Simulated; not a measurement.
# CrRb2F6, PBE: a self-consistent calculation at fixed positions

Program: an electronic-structure code (development build), plane waves with its own PAW datasets. The cell is strained, with displaced atoms. It was generated, and needn't be a real material.

## Input

Lengths are in Å, energies in eV and positions fractional. Keys for the starting density, mixing and convergence are left out.

```yaml
crystal:
  lattice:
    - [0.069661, 4.172091, 4.157367]
    - [4.032622, 0.021635, 4.205393]
    - [4.028885, 4.21638, 0.025372]
  atoms:
    - { symbol: Cr, position: [0.007188, 0.996855, 0.99] }
    - { symbol: Rb, position: [0.253495, 0.234987, 0.257109] }
    - { symbol: Rb, position: [0.758763, 0.742319, 0.739418] }
    - { symbol: F, position: [0.781188, 0.208035, 0.197211] }
    - { symbol: F, position: [0.20705, 0.804524, 0.191761] }
    - { symbol: F, position: [0.208255, 0.804441, 0.792759] }
    - { symbol: F, position: [0.800723, 0.199002, 0.79034] }
    - { symbol: F, position: [0.197493, 0.213915, 0.787848] }
    - { symbol: F, position: [0.794116, 0.809211, 0.209462] }
kpoints:
  mp_grid: { grid: [4, 4, 4], shift: [0.0, 0.0, 0.0] }
magnetization:
  spin_polarized: false
scf:
  occupations: { method: fermi_dirac }
  lower_state_search: "off"
hamiltonian:
  pseudopotentials: { kind: paw }
  xc: pbe
basis:
  ecutwfc: 420
```

## Result

- Free energy: -14766.4598 eV per cell, -1640.7178 eV per atom (its zero depends on the PAW datasets)
- Energy extrapolated to zero smearing: -14766.2790 eV per cell
- Valence electrons: 74
- k-points at the start of the run: 36
- Spin: not polarised

Electrons near each atom are the smooth valence density's integral over a sphere (radii in Å: Cr 1.40, Rb 1.40, F 0.96). The spheres may overlap, only waves up to 11 Å⁻¹ are summed, and the values aren't ionic charges.

| Atom | Electrons |
|---|---|
| Cr 1 | 19.02 |
| Rb 2 | 7.48 |
| Rb 3 | 7.48 |
| F 4 | 6.84 |
| F 5 | 6.83 |
| F 6 | 6.94 |
| F 7 | 6.82 |
| F 8 | 6.82 |
| F 9 | 6.84 |

Long-wave Fourier components of the smooth valence density, as the integral over the cell of the density times exp(-iG·r), in electrons:

| h k l | d, Å | Re | Im |
|---|---|---|---|
| 1 1 1 | 4.796 | 24.2 | 0.40 |
| 0 1 0 | 4.761 | 23.5 | -0.31 |
| 0 0 1 | 4.755 | 21.5 | 1.03 |
| 1 0 0 | 4.686 | 21.9 | -0.35 |
| 1 0 1 | 4.183 | 13.9 | 1.43 |
| 1 1 0 | 4.168 | 13.9 | -0.70 |
| 0 1 1 | 3.995 | 14.0 | -0.20 |
| 0 1 -1 | 2.961 | 10.1 | 0.68 |
| 2 1 1 | 2.944 | 10.2 | 0.74 |
| 1 1 2 | 2.913 | 10.3 | -0.16 |
| 1 2 1 | 2.910 | 10.9 | 2.60 |
| 1 -1 0 | 2.866 | 9.53 | -0.93 |
| 1 0 -1 | 2.858 | 9.00 | -2.39 |
| 2 1 2 | 2.523 | 8.40 | 0.40 |

This state isn't known to be the ground state. Spin polarisation was switched off, and a magnetic state may lie much lower.
